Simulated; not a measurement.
# Bi2Mn2Br2S4, PBE +U: a self-consistent calculation at fixed positions

Program: an electronic-structure code (development build), plane waves with its own PAW datasets. The cell is a known structure type with other elements put in, at an estimated volume. It was generated, and needn't be a real material.

## Input

Lengths are in Å, energies in eV and positions fractional. Keys for the starting density, mixing and convergence are left out.

```yaml
crystal:
  lattice:
    - [0.0, 3.904583, 0.0]
    - [6.314777, -1.952291, 0.0]
    - [0.174178, 0.0, -9.325773]
  atoms:
    - { symbol: Bi, position: [0.28313, 0.56626, 0.30409] }
    - { symbol: Bi, position: [0.71687, 0.43374, 0.69591] }
    - { symbol: Mn, position: [0.0, 0.0, 0.5] }
    - { symbol: Mn, position: [0.0, 0.0, 0.0] }
    - { symbol: Br, position: [0.63792, 0.27584, 0.0724] }
    - { symbol: Br, position: [0.36208, 0.72416, 0.9276] }
    - { symbol: S, position: [0.9196, 0.8392, 0.2559] }
    - { symbol: S, position: [0.0804, 0.1608, 0.7441] }
    - { symbol: S, position: [0.3567, 0.7134, 0.5534] }
    - { symbol: S, position: [0.6433, 0.2866, 0.4466] }
kpoints:
  mp_grid: { grid: [5, 3, 2], shift: [0.5, 0.0, 0.0] }
magnetization:
  spin_polarized: true
scf:
  occupations: { method: fermi_dirac }
hamiltonian:
  pseudopotentials: { kind: paw }
  xc: pbe
  hubbard:
    projectors: all-electron-ortho-atomic
    sites:
      - { species: Mn, l: d, u_eff: 4.45 }
      - { species: S, l: p, u_eff: 0.0 }
    v: [{ species: [Mn, S], l: [d, p], v: 1.04, r_cut: 3.012 }]
basis:
  ecutwfc: 420
```

## Result

- Free energy: -41769.2791 eV per cell, -4176.9279 eV per atom (its zero depends on the PAW datasets)
- Energy extrapolated to zero smearing: -41769.2791 eV per cell
- Valence electrons: 98
- k-points at the start of the run: 16
- Spin: collinear
- Total spin moment of the cell: about 0.0 μB

Electrons near each atom are the smooth valence density's integral over a sphere (radii in Å: Bi 1.40, Mn 1.40, Br 1.40, S 1.32). The spheres may overlap, only waves up to 11 Å⁻¹ are summed, and the values aren't ionic charges. The spin moments are the program's own, from other spheres that don't overlap.

| Atom | Electrons | Spin moment, μB |
|---|---|---|
| Bi 1 | 12.74 | 0.01 |
| Bi 2 | 12.74 | 0.01 |
| Mn 3 | 13.86 | 4.36 |
| Mn 4 | 13.81 | -4.46 |
| Br 5 | 6.12 | -0.03 |
| Br 6 | 6.12 | -0.03 |
| S 7 | 5.40 | 0.00 |
| S 8 | 5.40 | 0.00 |
| S 9 | 5.38 | 0.02 |
| S 10 | 5.38 | 0.02 |

Long-wave Fourier components of the smooth valence density, as its integral over the cell times exp(-iG·r), in electrons:

| h k l | d, Å | Re | Im |
|---|---|---|---|
| 0 0 1 | 9.326 | -8.52 | 0.00 |
| 0 1 0 | 6.314 | 5.17 | 0.00 |
| 0 1 1 | 5.274 | 16.5 | 0.00 |
| 0 1 -1 | 5.184 | -1.81 | 0.00 |
| 0 0 2 | 4.663 | 12.0 | 0.00 |
| 0 1 2 | 3.785 | 23.5 | 0.00 |
| 1 0 0 | 3.730 | 15.7 | 0.00 |
| 1 -1 0 | 3.730 | 15.7 | 0.00 |
| 0 1 -2 | 3.718 | 37.7 | 0.00 |
| 1 0 1 | 3.470 | -8.67 | 0.00 |
| 1 -1 -1 | 3.470 | -8.66 | 0.00 |
| 1 0 -1 | 3.457 | 9.85 | 0.00 |
| 1 -1 1 | 3.457 | 9.85 | 0.00 |
| 0 2 0 | 3.157 | 18.6 | 0.00 |

This state isn't known to be the ground state.
